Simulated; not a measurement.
# Co2La2Ge2, a composed functional: a self-consistent calculation at fixed positions

Program: an electronic-structure code (development build), plane waves with its own PAW datasets. The cell matches entry 1528194 of the Crystallography Open Database, at 1.039 times its volume per atom.

## Input

Lengths are in Å, energies in eV and positions fractional. Keys for the starting density, mixing and convergence are left out.

```yaml
crystal:
  lattice:
    - [4.24741149, 0.0, 0.0]
    - [0.0, 4.24741149, 0.0]
    - [0.0, 0.0, 7.1175031]
  atoms:
    - { symbol: Co, position: [0.0, 0.0, 0.0] }
    - { symbol: Co, position: [0.5, 0.5, 0.0] }
    - { symbol: La, position: [0.0, 0.5, 0.33] }
    - { symbol: La, position: [0.5, 0.0, 0.67] }
    - { symbol: Ge, position: [0.0, 0.5, 0.83] }
    - { symbol: Ge, position: [0.5, 0.0, 0.17] }
kpoints:
  mp_grid: { grid: [3, 3, 2], shift: [0, 0, 0] }
magnetization:
  spin_polarized: false
scf:
  occupations: { method: gaussian, width: 0.0468 }
hamiltonian:
  pseudopotentials: { kind: paw }
  xc: { exchange: pbesol, correlation: pbesol, exx: { coeff: 0.054 } }
basis:
  ecutwfc: 420
```

## Result

The hybrid ran on the mesh above. Its free energy and density were then corrected to a 4×4×3 mesh, by adding the change that a PBEsol run showed between the two meshes.

- Free energy: -31039.3872 eV per cell, -5173.2312 eV per atom (its zero depends on the PAW datasets)
- Valence electrons: 84
- k-points at the start of the run: 6
- Spin: not polarised

Electrons near each atom are the smooth valence density's integral over a sphere (radii in Å: Co 1.39, La 1.40, Ge 1.40). The spheres may overlap, only waves up to 11 Å⁻¹ are summed, and the values aren't ionic charges.

| Atom | Electrons |
|---|---|
| Co 1 | 16.78 |
| Co 2 | 16.78 |
| La 3 | 8.21 |
| La 4 | 8.21 |
| Ge 5 | 13.22 |
| Ge 6 | 13.22 |

Long-wave Fourier components of the smooth valence density, as its integral over the cell times exp(-iG·r), in electrons:

| h k l | d, Å | Re | Im |
|---|---|---|---|
| 0 0 1 | 7.117 | 36.0 | 0.00 |
| 0 1 1 | 3.647 | 0.00 | -9.46 |
| 0 1 -1 | 3.647 | 0.00 | 9.46 |
| 1 0 1 | 3.647 | 0.00 | 9.46 |
| 1 0 -1 | 3.647 | 0.00 | -9.46 |
| 0 0 2 | 3.559 | 10.1 | 0.00 |
| 1 1 0 | 3.003 | -1.99 | 0.00 |
| 1 -1 0 | 3.003 | -1.99 | 0.00 |
| 1 1 1 | 2.767 | 18.6 | 0.00 |
| 1 1 -1 | 2.767 | 18.6 | 0.00 |
| 1 -1 1 | 2.767 | 18.6 | 0.00 |
| 1 -1 -1 | 2.767 | 18.6 | 0.00 |
| 0 1 2 | 2.728 | 0.00 | -20.9 |
| 0 1 -2 | 2.728 | 0.00 | 20.9 |

This state isn't known to be the ground state.
